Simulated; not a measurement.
# Lu4F10Sb2, a composed functional: a self-consistent calculation at fixed positions

Program: an electronic-structure code (development build), plane waves with its own PAW datasets. The cell is a known structure type with other elements put in, then strained and with its atoms displaced. It was generated, and needn't be a real material.

## Input

Lengths are in Å, energies in eV and positions fractional. Keys for the starting density, mixing and convergence are left out.

```yaml
crystal:
  lattice:
    - [5.799068, 0.009192, 0.005269]
    - [2.889485, -6.318999, 0.00238]
    - [-0.005476, -0.000242, -6.028103]
  atoms:
    - { symbol: Lu, position: [0.751485, 0.500648, 0.748969] }
    - { symbol: Lu, position: [0.255669, 0.504159, 0.250225] }
    - { symbol: F, position: [0.343704, 0.76478, 0.973371] }
    - { symbol: F, position: [0.655321, 0.230269, 0.462116] }
    - { symbol: F, position: [0.118316, 0.230572, 0.039669] }
    - { symbol: F, position: [0.88897, 0.766053, 0.539509] }
    - { symbol: F, position: [0.650147, 0.240432, 0.032824] }
    - { symbol: F, position: [0.357419, 0.760275, 0.53852] }
    - { symbol: F, position: [0.883243, 0.766369, 0.969502] }
    - { symbol: F, position: [0.115453, 0.237733, 0.468524] }
    - { symbol: F, position: [0.230127, 0.538626, 0.749101] }
    - { symbol: F, position: [0.765249, 0.464878, 0.246023] }
    - { symbol: Lu, position: [0.570589, 0.864315, 0.250037] }
    - { symbol: Lu, position: [0.431758, 0.141942, 0.752496] }
    - { symbol: Sb, position: [0.088752, 0.816094, 0.746034] }
    - { symbol: Sb, position: [0.908412, 0.186353, 0.255202] }
kpoints:
  mp_grid: { grid: [4, 3, 3], shift: [0.5, 0.5, 0.0] }
magnetization:
  spin_polarized: false
scf:
  occupations: { method: gaussian, width: 0.0409 }
  lower_state_search: "off"
hamiltonian:
  pseudopotentials: { kind: paw }
  xc: { exchange: r2scan, correlation: pbe }
basis:
  ecutwfc: 500
```

## Result

- Free energy: -80053.6188 eV per cell, -5003.3512 eV per atom (its zero depends on the PAW datasets)
- Energy extrapolated to zero smearing: -80053.6113 eV per cell
- Valence electrons: 200
- k-points at the start of the run: 18
- Spin: not polarised

Electrons near each atom are the smooth valence density's integral over a sphere (radii in Å: Lu 1.40, F 0.96, Sb 1.40). The spheres may overlap, only waves up to 11 Å⁻¹ are summed, and the values aren't ionic charges.

| Atom | Electrons |
|---|---|
| Lu 1 | 22.80 |
| Lu 2 | 22.80 |
| F 3 | 6.85 |
| F 4 | 6.88 |
| F 5 | 6.86 |
| F 6 | 6.90 |
| F 7 | 6.85 |
| F 8 | 6.86 |
| F 9 | 6.85 |
| F 10 | 6.86 |
| F 11 | 6.95 |
| F 12 | 6.94 |
| Lu 13 | 22.88 |
| Lu 14 | 22.88 |
| Sb 15 | 14.68 |
| Sb 16 | 14.70 |

Long-wave Fourier components of the smooth valence density, as its integral over the cell times exp(-iG·r), in electrons:

| h k l | d, Å | Re | Im |
|---|---|---|---|
| 0 1 0 | 6.324 | -13.3 | 0.19 |
| 0 0 1 | 6.028 | -0.26 | -0.26 |
| 1 0 0 | 5.278 | -13.6 | 0.48 |
| 1 1 0 | 5.265 | -12.0 | 1.13 |
| 0 1 1 | 4.363 | -2.15 | -0.54 |
| 0 1 -1 | 4.363 | 2.32 | 0.47 |
| 1 0 -1 | 3.974 | -2.00 | -1.43 |
| 1 1 -1 | 3.969 | 1.71 | 1.28 |
| 1 0 1 | 3.967 | 0.43 | 0.70 |
| 1 1 1 | 3.962 | -2.46 | -1.06 |
| 1 -1 0 | 3.415 | -19.0 | -0.07 |
| 1 2 0 | 3.405 | -21.7 | 0.80 |
| 0 2 0 | 3.162 | -16.6 | -1.06 |
| 0 0 2 | 3.014 | -58.3 | -1.31 |

This state isn't known to be the ground state.
